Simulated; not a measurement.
# IrCe, PBE: a self-consistent calculation at fixed positions

Program: an electronic-structure code (development build), plane waves with its own PAW datasets. The cell is a known structure type with other elements put in, then strained and with its atoms displaced. It was generated, and needn't be a real material.

## Input

Lengths are in Å, energies in eV and positions fractional. Keys for the starting density, mixing and convergence are left out.

```yaml
crystal:
  lattice:
    - [3.517326, 0.024339, 0.043685]
    - [0.024339, 3.537084, -0.027326]
    - [0.043685, -0.027326, 3.544863]
  atoms:
    - { symbol: Ir, position: [0.991928, 0.002613, 0.010872] }
    - { symbol: Ce, position: [0.51198, 0.512218, 0.496649] }
kpoints:
  mp_grid: { grid: [5, 5, 5], shift: [0.0, 0.5, 0.5] }
magnetization:
  spin_polarized: false
scf:
  occupations: { method: fermi_dirac }
  lower_state_search: "off"
hamiltonian:
  pseudopotentials: { kind: paw }
  xc: pbe
basis:
  ecutwfc: 420
```

## Result

- Free energy: -18512.2027 eV per cell, -9256.1014 eV per atom (its zero depends on the PAW datasets)
- Energy extrapolated to zero smearing: -18512.1296 eV per cell
- Valence electrons: 29
- k-points at the start of the run: 63
- Spin: not polarised

Electrons near each atom are the smooth valence density's integral over a sphere (radii in Å: Ir 1.40, Ce 1.40). The spheres may overlap, only waves up to 11 Å⁻¹ are summed, and the values aren't ionic charges.

| Atom | Electrons |
|---|---|
| Ir 1 | 15.90 |
| Ce 2 | 9.43 |

Long-wave Fourier components of the smooth valence density, as its integral over the cell times exp(-iG·r), in electrons:

| h k l | d, Å | Re | Im |
|---|---|---|---|
| 0 0 1 | 3.544 | 5.65 | -0.93 |
| 0 1 0 | 3.537 | 5.69 | 0.27 |
| 1 0 0 | 3.516 | 5.70 | 1.04 |
| 1 0 1 | 2.528 | 11.4 | -0.32 |
| 0 1 -1 | 2.523 | 11.3 | 0.12 |
| 1 1 0 | 2.511 | 11.2 | -0.19 |
| 0 1 1 | 2.484 | 11.0 | -0.85 |
| 1 -1 0 | 2.476 | 11.0 | 0.54 |
| 1 0 -1 | 2.466 | 10.9 | 0.66 |
| 1 -1 1 | 2.058 | 4.17 | -0.05 |
| 1 1 1 | 2.055 | 4.19 | 0.02 |
| 1 1 -1 | 2.042 | 4.14 | 0.89 |
| 1 -1 -1 | 2.003 | 4.03 | 0.79 |
| 0 0 2 | 1.772 | 5.03 | -0.57 |

This state isn't known to be the ground state.
